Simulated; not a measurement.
# RbP3Zr, r2SCAN: a self-consistent calculation at fixed positions

Program: an electronic-structure code (development build), plane waves with its own PAW datasets. The cell is a known structure type with other elements put in, then strained and with its atoms displaced. It was generated, and needn't be a real material.

## Input

Lengths are in Å, energies in eV and positions fractional. Keys for the starting density, mixing and convergence are left out.

```yaml
crystal:
  lattice:
    - [4.389204, 0.041182, 0.027267]
    - [0.041182, 4.502098, 0.032567]
    - [0.027267, 0.032567, 4.544793]
  atoms:
    - { symbol: Rb, position: [0.002367, 0.995443, 0.998467] }
    - { symbol: P, position: [0.481724, 0.502589, 0.011053] }
    - { symbol: P, position: [0.017313, 0.503212, 0.488912] }
    - { symbol: P, position: [0.460988, 0.985083, 0.495687] }
    - { symbol: Zr, position: [0.500815, 0.504041, 0.492688] }
kpoints:
  mp_grid: { grid: [4, 4, 4], shift: [0.0, 0.5, 0.0] }
magnetization:
  spin_polarized: false
scf:
  occupations: { method: fermi_dirac }
  lower_state_search: "off"
hamiltonian:
  pseudopotentials: { kind: paw }
  xc: r2scan
basis:
  ecutwfc: 500
```

## Result

- Free energy: -9746.3437 eV per cell, -1949.2687 eV per atom (its zero depends on the PAW datasets)
- Energy extrapolated to zero smearing: -9746.2849 eV per cell
- Valence electrons: 36
- k-points at the start of the run: 32
- Spin: not polarised

Electrons near each atom are the smooth valence density's integral over a sphere (radii in Å: Rb 1.40, P 1.39, Zr 1.40). The spheres may overlap, only waves up to 11 Å⁻¹ are summed, and the values aren't ionic charges.

| Atom | Electrons |
|---|---|
| Rb 1 | 7.63 |
| P 2 | 4.82 |
| P 3 | 5.00 |
| P 4 | 4.87 |
| Zr 5 | 11.60 |

Long-wave Fourier components of the smooth valence density, as its integral over the cell times exp(-iG·r), in electrons:

| h k l | d, Å | Re | Im |
|---|---|---|---|
| 0 0 1 | 4.544 | -5.72 | -0.88 |
| 0 1 0 | 4.501 | -5.68 | 0.83 |
| 1 0 0 | 4.388 | -5.52 | -1.49 |
| 0 1 1 | 3.221 | 9.11 | 0.34 |
| 1 0 1 | 3.176 | 8.91 | 0.82 |
| 0 1 -1 | 3.175 | 8.94 | -0.85 |
| 1 1 0 | 3.171 | 9.08 | -0.34 |
| 1 0 -1 | 3.138 | 8.86 | -0.03 |
| 1 -1 0 | 3.114 | 8.80 | 0.13 |
| 1 1 1 | 2.624 | 1.97 | 0.38 |
| 1 1 -1 | 2.578 | 1.82 | 0.75 |
| 1 -1 -1 | 2.570 | 1.81 | 0.11 |
| 1 -1 1 | 2.567 | 1.84 | -0.27 |
| 0 0 2 | 2.272 | 8.67 | 0.43 |

This state isn't known to be the ground state.
